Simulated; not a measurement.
# V2Cl2O2, a composed functional: a self-consistent calculation at fixed positions

Program: an electronic-structure code (development build), plane waves with its own PAW datasets. The cell matches entry 2106692 of the Crystallography Open Database, at 0.973 times its volume per atom.

## Input

Lengths are in Å, energies in eV and positions fractional. Keys for the starting density, mixing and convergence are left out.

```yaml
crystal:
  lattice:
    - [3.745035, 0.0, 0.0]
    - [0.0, 3.269475, 0.0]
    - [0.0, 0.0, 7.836834]
  atoms:
    - { symbol: V, position: [0.0, 0.5, 0.1148], spin: 2.0 }
    - { symbol: V, position: [0.5, 0.0, 0.8852], spin: 2.0 }
    - { symbol: Cl, position: [0.0, 0.0, 0.3279] }
    - { symbol: Cl, position: [0.5, 0.5, 0.6721] }
    - { symbol: O, position: [0.0, 0.0, 0.9542] }
    - { symbol: O, position: [0.5, 0.5, 0.0458] }
kpoints:
  mp_grid: { grid: [5, 6, 3], shift: [0, 0, 0] }
magnetization:
  spin_polarized: true
scf:
  occupations: { method: fermi_dirac, width: 0.1495 }
hamiltonian:
  pseudopotentials: { kind: paw }
  xc: { preset: r2scan0, exx: 0.19 }
basis:
  ecutwfc: 500
```

## Result

- Free energy: -9143.8660 eV per cell, -1523.9777 eV per atom (its zero depends on the PAW datasets)
- Energy extrapolated to zero smearing: -9143.8659 eV per cell
- Valence electrons: 52
- k-points at the start of the run: 24
- Spin: collinear
- Total spin moment of the cell: about 4.0 μB

Electrons near each atom are the smooth valence density's integral over a sphere (radii in Å: V 1.40, Cl 1.28, O 0.95). The spheres may overlap, only waves up to 11 Å⁻¹ are summed, and the values aren't ionic charges. The spin moments are the program's own, from other spheres that don't overlap.

| Atom | Electrons | Spin moment, μB |
|---|---|---|
| V 1 | 12.65 | 1.53 |
| V 2 | 12.65 | 1.53 |
| Cl 3 | 6.33 | 0.01 |
| Cl 4 | 6.33 | 0.01 |
| O 5 | 5.86 | 0.03 |
| O 6 | 5.86 | 0.03 |

Long-wave Fourier components of the smooth valence density, as its integral over the cell times exp(-iG·r), in electrons:

| h k l | d, Å | Re | Im |
|---|---|---|---|
| 0 0 1 | 7.837 | 23.0 | 0.00 |
| 0 0 2 | 3.918 | 5.82 | 0.00 |
| 1 0 1 | 3.379 | 0.00 | -16.2 |
| 1 0 -1 | 3.379 | 0.00 | 16.2 |
| 0 1 1 | 3.017 | 0.00 | 7.06 |
| 0 1 -1 | 3.017 | 0.00 | -7.06 |
| 1 0 2 | 2.707 | 0.00 | -5.75 |
| 1 0 -2 | 2.707 | 0.00 | 5.75 |
| 0 0 3 | 2.612 | 2.59 | 0.00 |
| 0 1 2 | 2.510 | 0.00 | 22.7 |
| 0 1 -2 | 2.510 | 0.00 | -22.7 |
| 1 1 0 | 2.463 | -1.34 | 0.00 |
| 1 -1 0 | 2.463 | -1.34 | 0.00 |
| 1 1 1 | 2.350 | -5.05 | 0.00 |

This state isn't known to be the ground state. A hybrid can settle in a wrong state on a partly filled d or f shell, so these values are doubtful.
